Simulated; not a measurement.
# K2SrInF6, r2SCAN: a self-consistent calculation at fixed positions

Program: an electronic-structure code (development build), plane waves with its own PAW datasets. The cell is a known structure type with other elements put in, then strained and with its atoms displaced. It was generated, and needn't be a real material.

## Input

Lengths are in Å, energies in eV and positions fractional. Keys for the starting density, mixing and convergence are left out.

```yaml
crystal:
  lattice:
    - [0.055705, 4.238253, 4.272677]
    - [4.147737, 0.083706, 4.244677]
    - [4.215996, 4.278511, 0.015447]
  atoms:
    - { symbol: K, position: [0.214439, 0.25846, 0.210887] }
    - { symbol: K, position: [0.7317, 0.730867, 0.771103] }
    - { symbol: Sr, position: [0.515528, 0.500194, 0.497025] }
    - { symbol: In, position: [0.00786, 0.001952, 0.970093] }
    - { symbol: F, position: [0.775515, 0.231019, 0.224145] }
    - { symbol: F, position: [0.23905, 0.739038, 0.205261] }
    - { symbol: F, position: [0.273948, 0.750198, 0.760255] }
    - { symbol: F, position: [0.753211, 0.219479, 0.788801] }
    - { symbol: F, position: [0.181119, 0.2142, 0.767495] }
    - { symbol: F, position: [0.803584, 0.749388, 0.222575] }
kpoints:
  mp_grid: { grid: [4, 4, 4], shift: [0.5, 0.0, 0.0] }
magnetization:
  spin_polarized: false
scf:
  occupations: { method: fermi_dirac, width: 0.1226 }
  lower_state_search: "off"
hamiltonian:
  pseudopotentials: { kind: paw }
  xc: r2scan
basis:
  ecutwfc: 500
```

## Result

- Free energy: -17116.8205 eV per cell, -1711.6821 eV per atom (its zero depends on the PAW datasets)
- Energy extrapolated to zero smearing: -17116.7921 eV per cell
- Valence electrons: 83
- k-points at the start of the run: 32
- Spin: not polarised

Electrons near each atom are the smooth valence density's integral over a sphere (radii in Å: K 1.40, Sr 1.40, In 1.40, F 0.96). The spheres may overlap, only waves up to 11 Å⁻¹ are summed, and the values aren't ionic charges.

| Atom | Electrons |
|---|---|
| K 1 | 7.87 |
| K 2 | 7.86 |
| Sr 3 | 8.31 |
| In 4 | 13.60 |
| F 5 | 6.81 |
| F 6 | 6.80 |
| F 7 | 6.86 |
| F 8 | 6.87 |
| F 9 | 7.01 |
| F 10 | 6.82 |

Long-wave Fourier components of the smooth valence density, as its integral over the cell times exp(-iG·r), in electrons:

| h k l | d, Å | Re | Im |
|---|---|---|---|
| 1 1 1 | 4.917 | 10.6 | 2.56 |
| 0 0 1 | 4.894 | 12.1 | 2.02 |
| 1 0 0 | 4.830 | 9.25 | 0.55 |
| 0 1 0 | 4.787 | 4.82 | 0.20 |
| 1 1 0 | 4.251 | 17.3 | -4.84 |
| 1 0 1 | 4.215 | 16.2 | -2.87 |
| 0 1 1 | 4.153 | 15.2 | 2.91 |
| 2 1 1 | 3.009 | 13.5 | -2.42 |
| 1 1 2 | 3.003 | 11.2 | 5.53 |
| 0 1 -1 | 2.978 | 11.6 | -3.75 |
| 1 0 -1 | 2.975 | 12.2 | 0.94 |
| 1 2 1 | 2.966 | 11.7 | 3.48 |
| 1 -1 0 | 2.915 | 10.5 | 3.38 |
| 2 2 1 | 2.568 | 1.00 | -0.65 |

This state isn't known to be the ground state.
